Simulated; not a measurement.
# IrMn3N, HSE06: a self-consistent calculation at fixed positions

Program: an electronic-structure code (development build), plane waves with its own PAW datasets. The cell is strained, with displaced atoms. It was generated, and needn't be a real material.

## Input

Lengths are in Å, energies in eV and positions fractional. Keys for the starting density, mixing and convergence are left out.

```yaml
crystal:
  lattice:
    - [3.907036, -0.00971, -0.004302]
    - [-0.00971, 3.855648, -0.013041]
    - [-0.004302, -0.013041, 3.794674]
  atoms:
    - { symbol: Ir, position: [0.989849, 0.012879, 0.996022], spin: 1.0 }
    - { symbol: Mn, position: [0.001702, 0.507748, 0.507709], spin: 4.5 }
    - { symbol: Mn, position: [0.511102, 0.003375, 0.495987], spin: 4.5 }
    - { symbol: Mn, position: [0.484997, 0.505402, 0.002805], spin: 4.5 }
    - { symbol: "N", position: [0.498973, 0.492074, 0.502161], spin: 0.0 }
kpoints:
  mp_grid: { grid: [5, 5, 5], shift: [0, 0, 0] }
magnetization:
  spin_polarized: true
scf:
  occupations: { method: fermi_dirac }
hamiltonian:
  pseudopotentials: { kind: paw }
  xc: hse06
basis:
  ecutwfc: 420
```

## Result

- Free energy: -24016.1038 eV per cell, -4803.2208 eV per atom (its zero depends on the PAW datasets)
- Energy extrapolated to zero smearing: -24016.0837 eV per cell
- Valence electrons: 67
- k-points at the start of the run: 63
- Spin: collinear
- Total spin moment of the cell: about 4.0 μB

Electrons near each atom are the smooth valence density's integral over a sphere (radii in Å: Ir 1.40, Mn 1.40, N 1.02). The spheres may overlap, only waves up to 11 Å⁻¹ are summed, and the values aren't ionic charges. The spin moments are the program's own, from other spheres that don't overlap.

| Atom | Electrons | Spin moment, μB |
|---|---|---|
| Ir 1 | 16.18 | 0.19 |
| Mn 2 | 15.00 | 3.31 |
| Mn 3 | 15.08 | 3.21 |
| Mn 4 | 15.16 | -3.18 |
| N 5 | 5.35 | -0.05 |

Long-wave Fourier components of the smooth valence density, as its integral over the cell times exp(-iG·r), in electrons:

| h k l | d, Å | Re | Im |
|---|---|---|---|
| 1 0 0 | 3.907 | -3.36 | 0.35 |
| 0 1 0 | 3.856 | -3.44 | -0.47 |
| 0 0 1 | 3.795 | -3.44 | 0.43 |
| 1 -1 0 | 2.751 | 2.31 | 2.54 |
| 1 1 0 | 2.737 | 2.47 | 2.10 |
| 1 0 -1 | 2.725 | 2.43 | -1.97 |
| 1 0 1 | 2.719 | 2.40 | 0.18 |
| 0 1 -1 | 2.714 | 2.34 | -0.13 |
| 0 1 1 | 2.695 | 2.29 | -0.85 |
| 1 -1 1 | 2.231 | 29.0 | 1.93 |
| 1 1 -1 | 2.227 | 29.0 | -0.87 |
| 1 -1 -1 | 2.224 | 28.9 | 2.19 |
| 1 1 1 | 2.213 | 28.9 | -1.14 |
| 2 0 0 | 1.954 | 29.2 | 0.91 |

This state isn't known to be the ground state.
